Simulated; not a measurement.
# WC, r2SCAN: a self-consistent calculation at fixed positions

Program: an electronic-structure code (development build), plane waves with its own PAW datasets. The cell matches entry 2102286 of the Crystallography Open Database, at 1.011 times its volume per atom.

## Input

Lengths are in Å, energies in eV and positions fractional. Keys for the starting density, mixing and convergence are left out.

```yaml
crystal:
  lattice:
    - [2.9110691, 0.0, 0.0]
    - [-1.45553455, 2.52106331, 0.0]
    - [0.0, 0.0, 2.83951669]
  atoms:
    - { symbol: W, position: [0.0, 0.0, 0.0] }
    - { symbol: C, position: [0.66667, 0.33333, 0.5] }
kpoints:
  mp_grid: { grid: [7, 7, 6], shift: [0.0, 0.0, 0.5] }
magnetization:
  spin_polarized: false
scf:
  occupations: { method: fermi_dirac }
  lower_state_search: "off"
hamiltonian:
  pseudopotentials: { kind: paw }
  xc: r2scan
basis:
  ecutwfc: 500
```

## Result

- Free energy: -10649.3308 eV per cell, -5324.6654 eV per atom (its zero depends on the PAW datasets)
- Energy extrapolated to zero smearing: -10649.3265 eV per cell
- Valence electrons: 18
- k-points at the start of the run: 24
- Spin: not polarised

Electrons near each atom are the smooth valence density's integral over a sphere (radii in Å: W 1.40, C 1.06). The spheres may overlap, only waves up to 11 Å⁻¹ are summed, and the values aren't ionic charges.

| Atom | Electrons |
|---|---|
| W 1 | 12.96 |
| C 2 | 4.11 |

Long-wave Fourier components of the smooth valence density, as its integral over the cell times exp(-iG·r), in electrons:

| h k l | d, Å | Re | Im |
|---|---|---|---|
| 0 0 1 | 2.840 | 4.62 | 0.00 |
| 0 1 0 | 2.521 | 4.86 | -1.63 |
| 1 0 0 | 2.521 | 4.86 | 1.63 |
| 1 -1 0 | 2.521 | 4.86 | -1.63 |
| 0 1 1 | 1.885 | 3.93 | 0.93 |
| 0 1 -1 | 1.885 | 3.93 | 0.93 |
| 1 0 1 | 1.885 | 3.93 | -0.93 |
| 1 0 -1 | 1.885 | 3.93 | -0.93 |
| 1 -1 1 | 1.885 | 3.93 | 0.93 |
| 1 -1 -1 | 1.885 | 3.93 | 0.93 |
| 1 1 0 | 1.456 | 2.06 | 0.00 |
| 1 -2 0 | 1.456 | 2.06 | 0.00 |
| 2 -1 0 | 1.456 | 2.06 | 0.00 |
| 0 0 2 | 1.420 | 1.86 | 0.00 |

This state isn't known to be the ground state.
